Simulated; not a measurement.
# Tl4Y4ZnAgF3, PBE: a self-consistent calculation at fixed positions

Program: an electronic-structure code (development build), plane waves with its own PAW datasets. The cell is a stack of two films. It was generated, and needn't be a real material.

## Input

Lengths are in Å, energies in eV and positions fractional. Keys for the starting density, mixing and convergence are left out.

```yaml
crystal:
  lattice:
    - [3.918929, -0.049321, -0.077751]
    - [-0.049321, 3.6598, -0.007608]
    - [-0.392264, -0.038383, 19.495]
  atoms:
    - { symbol: Tl, position: [0.059496, 0.374598, 0.053535] }
    - { symbol: Tl, position: [0.097362, 0.372611, 0.218581] }
    - { symbol: Tl, position: [0.042297, 0.416414, 0.422143] }
    - { symbol: Tl, position: [0.072174, 0.3917, 0.610123] }
    - { symbol: "Y", position: [0.5628, 0.866894, 0.143735] }
    - { symbol: "Y", position: [0.57678, 0.883539, 0.327158] }
    - { symbol: "Y", position: [0.580073, 0.901805, 0.510805] }
    - { symbol: "Y", position: [0.562186, 0.918613, 0.695586] }
    - { symbol: Zn, position: [0.133476, 0.115864, 0.816097] }
    - { symbol: Ag, position: [0.551427, 0.592914, 0.930041] }
    - { symbol: F, position: [0.598486, 0.10339, 0.828942] }
    - { symbol: F, position: [0.094768, 0.609746, 0.811737] }
    - { symbol: F, position: [0.051468, 0.064889, 0.934219] }
kpoints:
  mp_grid: { grid: [5, 5, 1], shift: [0.5, 0.5, 0.5] }
magnetization:
  spin_polarized: false
scf:
  occupations: { method: fermi_dirac }
  lower_state_search: "off"
hamiltonian:
  pseudopotentials: { kind: paw }
  xc: pbe
basis:
  ecutwfc: 420
```

## Result

- Free energy: -74506.9541 eV per cell, -5731.3042 eV per atom (its zero depends on the PAW datasets)
- Energy extrapolated to zero smearing: -74506.8240 eV per cell
- Valence electrons: 148
- k-points at the start of the run: 13
- Spin: not polarised

Electrons near each atom are the smooth valence density's integral over a sphere (radii in Å: Tl 1.40, Y 1.40, Zn 1.40, Ag 1.40, F 0.96). The spheres may overlap, only waves up to 11 Å⁻¹ are summed, and the values aren't ionic charges.

| Atom | Electrons |
|---|---|
| Tl 1 | 11.31 |
| Tl 2 | 11.48 |
| Tl 3 | 11.46 |
| Tl 4 | 11.45 |
| Y 5 | 8.96 |
| Y 6 | 8.84 |
| Y 7 | 8.87 |
| Y 8 | 8.85 |
| Zn 9 | 12.23 |
| Ag 10 | 17.77 |
| F 11 | 6.74 |
| F 12 | 6.78 |
| F 13 | 6.62 |

Long-wave Fourier components of the smooth valence density, as its integral over the cell times exp(-iG·r), in electrons:

| h k l | d, Å | Re | Im |
|---|---|---|---|
| 0 0 1 | 19.483 | 14.9 | 12.5 |
| 0 0 2 | 9.742 | 1.40 | 14.7 |
| 0 0 3 | 6.494 | -12.9 | 9.34 |
| 0 0 4 | 4.871 | -11.5 | 4.81 |
| 1 0 0 | 3.916 | 5.54 | -7.01 |
| 0 0 5 | 3.897 | 8.70 | -3.16 |
| 1 0 -1 | 3.869 | -5.69 | -0.77 |
| 1 0 1 | 3.809 | 0.07 | -5.03 |
| 1 0 -2 | 3.684 | 0.58 | 10.8 |
| 0 1 0 | 3.659 | -5.08 | -6.05 |
| 0 1 -1 | 3.599 | -5.11 | -8.73 |
| 0 1 1 | 3.593 | -3.47 | 7.70 |
| 1 0 2 | 3.584 | -1.98 | 1.03 |
| 0 1 -2 | 3.431 | -11.1 | -0.18 |

This state isn't known to be the ground state.
